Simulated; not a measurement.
# PbPdY, r2SCAN: a self-consistent calculation at fixed positions

Program: an electronic-structure code (development build), plane waves with its own PAW datasets. The cell is a crystal's, with a point defect. It was generated, and needn't be a real material.

## Input

Lengths are in Å, energies in eV and positions fractional. Keys for the starting density, mixing and convergence are left out.

```yaml
crystal:
  lattice:
    - [0.010787, 3.303162, 3.319088]
    - [3.322057, 0.005202, 3.324673]
    - [3.325011, 3.3117, 0.002248]
  atoms:
    - { symbol: Pb, position: [0.985599, 0.992402, 0.008365] }
    - { symbol: Pd, position: [0.853786, 0.737425, 0.677522] }
    - { symbol: "Y", position: [0.534055, 0.517578, 0.42132] }
kpoints:
  mp_grid: { grid: [5, 5, 5], shift: [0.5, 0.5, 0.0] }
magnetization:
  spin_polarized: false
scf:
  occupations: { method: gaussian, width: 0.0224 }
  lower_state_search: "off"
hamiltonian:
  pseudopotentials: { kind: paw }
  xc: r2scan
basis:
  ecutwfc: 500
```

## Result

- Free energy: -22768.1580 eV per cell, -7589.3860 eV per atom (its zero depends on the PAW datasets)
- Energy extrapolated to zero smearing: -22768.1577 eV per cell
- Valence electrons: 43
- k-points at the start of the run: 63
- Spin: not polarised

Electrons near each atom are the smooth valence density's integral over a sphere (radii in Å: Pb 1.40, Pd 1.40, Y 1.40). The spheres may overlap, only waves up to 11 Å⁻¹ are summed, and the values aren't ionic charges.

| Atom | Electrons |
|---|---|
| Pb 1 | 12.26 |
| Pd 2 | 17.54 |
| Y 3 | 8.90 |

Long-wave Fourier components of the smooth valence density, as its integral over the cell times exp(-iG·r), in electrons:

| h k l | d, Å | Re | Im |
|---|---|---|---|
| 1 1 1 | 3.834 | 1.14 | -14.0 |
| 0 0 1 | 3.831 | -2.54 | 8.68 |
| 0 1 0 | 3.826 | 1.64 | 14.8 |
| 1 0 0 | 3.818 | 11.2 | 13.1 |
| 1 1 0 | 3.321 | 3.14 | 6.12 |
| 0 1 1 | 3.318 | 2.83 | -4.28 |
| 1 0 1 | 3.305 | 1.48 | 4.37 |
| 1 2 1 | 2.350 | 18.4 | 0.60 |
| 1 1 2 | 2.346 | 17.1 | 5.55 |
| 1 0 -1 | 2.344 | 12.3 | -9.81 |
| 0 1 -1 | 2.344 | 17.0 | -4.96 |
| 2 1 1 | 2.341 | 15.7 | -5.55 |
| 1 -1 0 | 2.337 | 15.9 | -6.22 |
| 1 2 2 | 2.004 | -1.25 | 5.55 |

This state isn't known to be the ground state.
